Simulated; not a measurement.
# PtK2Br6, r2SCAN: a self-consistent calculation at fixed positions

Program: an electronic-structure code (development build), plane waves with its own PAW datasets. The cell is strained, with displaced atoms. It was generated, and needn't be a real material.

## Input

Lengths are in Å, energies in eV and positions fractional. Keys for the starting density, mixing and convergence are left out.

```yaml
crystal:
  lattice:
    - [-0.052503, 5.106983, 5.042245]
    - [5.164423, -0.106971, 5.096712]
    - [5.08295, 5.079978, -0.025498]
  atoms:
    - { symbol: Pt, position: [0.023032, 0.993739, 0.992515] }
    - { symbol: K, position: [0.259357, 0.244405, 0.260112] }
    - { symbol: K, position: [0.765826, 0.759276, 0.743527] }
    - { symbol: Br, position: [0.762062, 0.240467, 0.239486] }
    - { symbol: Br, position: [0.244851, 0.761241, 0.216978] }
    - { symbol: Br, position: [0.231444, 0.773045, 0.765535] }
    - { symbol: Br, position: [0.7774, 0.234803, 0.736756] }
    - { symbol: Br, position: [0.240577, 0.238175, 0.761299] }
    - { symbol: Br, position: [0.775822, 0.740516, 0.246843] }
kpoints:
  mp_grid: { grid: [3, 3, 3], shift: [0.5, 0.0, 0.0] }
magnetization:
  spin_polarized: false
scf:
  occupations: { method: fermi_dirac }
  lower_state_search: "off"
hamiltonian:
  pseudopotentials: { kind: paw }
  xc: r2scan
basis:
  ecutwfc: 500
```

## Result

- Free energy: -32388.6714 eV per cell, -3598.7413 eV per atom (its zero depends on the PAW datasets)
- Energy extrapolated to zero smearing: -32388.6713 eV per cell
- Valence electrons: 78
- k-points at the start of the run: 14
- Spin: not polarised

Electrons near each atom are the smooth valence density's integral over a sphere (radii in Å: Pt 1.40, K 1.40, Br 1.40). The spheres may overlap, only waves up to 11 Å⁻¹ are summed, and the values aren't ionic charges.

| Atom | Electrons |
|---|---|
| Pt 1 | 17.25 |
| K 2 | 7.79 |
| K 3 | 7.79 |
| Br 4 | 6.10 |
| Br 5 | 6.25 |
| Br 6 | 6.25 |
| Br 7 | 6.09 |
| Br 8 | 6.20 |
| Br 9 | 6.09 |

Long-wave Fourier components of the smooth valence density, as the integral over the cell of the density times exp(-iG·r), in electrons:

| h k l | d, Å | Re | Im |
|---|---|---|---|
| 0 1 0 | 6.012 | 18.4 | 0.52 |
| 1 0 0 | 5.927 | 19.1 | -2.26 |
| 0 0 1 | 5.887 | 16.8 | 0.79 |
| 1 1 1 | 5.848 | 17.9 | -0.80 |
| 0 1 1 | 5.149 | 11.1 | 4.27 |
| 1 0 1 | 5.145 | 11.2 | -1.71 |
| 1 1 0 | 5.082 | 11.1 | -1.28 |
| 1 -1 0 | 3.688 | 16.3 | -3.86 |
| 0 1 -1 | 3.644 | 16.4 | 0.00 |
| 1 2 1 | 3.626 | 16.3 | -0.65 |
| 1 0 -1 | 3.607 | 15.9 | -4.82 |
| 1 1 2 | 3.593 | 16.4 | -3.07 |
| 2 1 1 | 3.588 | 16.0 | -4.40 |
| 1 -1 1 | 3.137 | 9.14 | -1.46 |

This state isn't known to be the ground state.
